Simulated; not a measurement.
# CrRb2F6, PBE: a self-consistent calculation at fixed positions

Program: an electronic-structure code (development build), plane waves with its own PAW datasets. The cell matches entry 1541454 of the Crystallography Open Database, at 1.004 times its volume per atom.

## Input

Lengths are in Å, energies in eV and positions fractional. Keys for the starting density, mixing and convergence are left out.

```yaml
crystal:
  lattice:
    - [0.0, 4.266542, 4.266542]
    - [4.266542, 0.0, 4.266542]
    - [4.266542, 4.266542, 0.0]
  atoms:
    - { symbol: Cr, position: [0.0, 0.0, 0.0] }
    - { symbol: Rb, position: [0.25, 0.25, 0.25] }
    - { symbol: Rb, position: [0.75, 0.75, 0.75] }
    - { symbol: F, position: [0.798, 0.202, 0.202] }
    - { symbol: F, position: [0.202, 0.798, 0.202] }
    - { symbol: F, position: [0.202, 0.798, 0.798] }
    - { symbol: F, position: [0.798, 0.202, 0.798] }
    - { symbol: F, position: [0.202, 0.202, 0.798] }
    - { symbol: F, position: [0.798, 0.798, 0.202] }
kpoints:
  mp_grid: { grid: [4, 4, 4], shift: [0.0, 0.0, 0.0] }
magnetization:
  spin_polarized: false
scf:
  occupations: { method: fermi_dirac }
  lower_state_search: "off"
hamiltonian:
  pseudopotentials: { kind: paw }
  xc: pbe
basis:
  ecutwfc: 420
```

## Result

- Free energy: -14768.8419 eV per cell, -1640.9824 eV per atom (its zero depends on the PAW datasets)
- Energy extrapolated to zero smearing: -14768.6550 eV per cell
- Valence electrons: 74
- k-points at the start of the run: 8
- Spin: not polarised

Electrons near each atom are the smooth valence density's integral over a sphere (radii in Å: Cr 1.40, Rb 1.40, F 0.96). The spheres may overlap, only waves up to 11 Å⁻¹ are summed, and the values aren't ionic charges.

| Atom | Electrons |
|---|---|
| Cr 1 | 17.32 |
| Rb 2 | 7.45 |
| Rb 3 | 7.45 |
| F 4 | 6.78 |
| F 5 | 6.78 |
| F 6 | 6.78 |
| F 7 | 6.78 |
| F 8 | 6.78 |
| F 9 | 6.78 |

Long-wave Fourier components of the smooth valence density, as its integral over the cell times exp(-iG·r), in electrons:

| h k l | d, Å | Re | Im |
|---|---|---|---|
| 0 0 1 | 4.927 | 23.0 | 0.00 |
| 0 1 0 | 4.927 | 23.0 | 0.00 |
| 1 0 0 | 4.927 | 23.0 | 0.00 |
| 1 1 1 | 4.927 | 23.0 | 0.00 |
| 0 1 1 | 4.266 | 14.0 | 0.00 |
| 1 0 1 | 4.266 | 14.0 | 0.00 |
| 1 1 0 | 4.266 | 14.0 | 0.00 |
| 0 1 -1 | 3.017 | 10.5 | 0.00 |
| 1 0 -1 | 3.017 | 10.5 | 0.00 |
| 1 1 2 | 3.017 | 10.5 | 0.00 |
| 1 2 1 | 3.017 | 10.5 | 0.00 |
| 1 -1 0 | 3.017 | 10.5 | 0.00 |
| 2 1 1 | 3.017 | 10.5 | 0.00 |
| 0 1 2 | 2.573 | 6.32 | 0.00 |

This state isn't known to be the ground state.
